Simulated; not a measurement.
# NaBiCs2Cl6, PBE: a self-consistent calculation at fixed positions

Program: an electronic-structure code (development build), plane waves with its own PAW datasets. The cell matches entry 4002957 of the Crystallography Open Database, at 0.992 times its volume per atom.

## Input

Lengths are in Å, energies in eV and positions fractional. Keys for the starting density, mixing and convergence are left out.

```yaml
crystal:
  lattice:
    - [0.0, 5.406225, 5.406225]
    - [5.406225, 0.0, 5.406225]
    - [5.406225, 5.406225, 0.0]
  atoms:
    - { symbol: Na, position: [0.0, 0.0, 0.0] }
    - { symbol: Bi, position: [0.5, 0.5, 0.5] }
    - { symbol: Cs, position: [0.25, 0.25, 0.25] }
    - { symbol: Cs, position: [0.75, 0.75, 0.75] }
    - { symbol: Cl, position: [0.7477, 0.2523, 0.2523] }
    - { symbol: Cl, position: [0.2523, 0.7477, 0.2523] }
    - { symbol: Cl, position: [0.2523, 0.7477, 0.7477] }
    - { symbol: Cl, position: [0.7477, 0.2523, 0.7477] }
    - { symbol: Cl, position: [0.2523, 0.2523, 0.7477] }
    - { symbol: Cl, position: [0.7477, 0.7477, 0.2523] }
kpoints:
  mp_grid: { grid: [3, 3, 3], shift: [0.0, 0.0, 0.0] }
magnetization:
  spin_polarized: false
scf:
  occupations: { method: fermi_dirac }
  lower_state_search: "off"
hamiltonian:
  pseudopotentials: { kind: paw }
  xc: pbe
basis:
  ecutwfc: 420
```

## Result

- Free energy: -31717.6709 eV per cell, -3171.7671 eV per atom (its zero depends on the PAW datasets)
- Energy extrapolated to zero smearing: -31717.6709 eV per cell
- Valence electrons: 84
- k-points at the start of the run: 4
- Spin: not polarised

Electrons near each atom are the smooth valence density's integral over a sphere (radii in Å: Na 1.40, Bi 1.40, Cs 1.40, Cl 1.28). The spheres may overlap, only waves up to 11 Å⁻¹ are summed, and the values aren't ionic charges.

| Atom | Electrons |
|---|---|
| Na 1 | 8.30 |
| Bi 2 | 12.60 |
| Cs 3 | 6.67 |
| Cs 4 | 6.67 |
| Cl 5 | 6.22 |
| Cl 6 | 6.22 |
| Cl 7 | 6.22 |
| Cl 8 | 6.22 |
| Cl 9 | 6.22 |
| Cl 10 | 6.22 |

Long-wave Fourier components of the smooth valence density, as its integral over the cell times exp(-iG·r), in electrons:

| h k l | d, Å | Re | Im |
|---|---|---|---|
| 0 0 1 | 6.243 | -4.80 | 0.00 |
| 0 1 0 | 6.243 | -4.80 | 0.00 |
| 1 0 0 | 6.243 | -4.80 | 0.00 |
| 1 1 1 | 6.243 | -4.80 | 0.00 |
| 0 1 1 | 5.406 | 18.9 | 0.00 |
| 1 0 1 | 5.406 | 18.9 | 0.00 |
| 1 1 0 | 5.406 | 18.9 | 0.00 |
| 0 1 -1 | 3.823 | 16.3 | 0.00 |
| 1 0 -1 | 3.823 | 16.3 | 0.00 |
| 1 1 2 | 3.823 | 16.3 | 0.00 |
| 1 -1 0 | 3.823 | 16.3 | 0.00 |
| 1 2 1 | 3.823 | 16.3 | 0.00 |
| 2 1 1 | 3.823 | 16.3 | 0.00 |
| 0 1 2 | 3.260 | -1.50 | 0.00 |

This state isn't known to be the ground state.
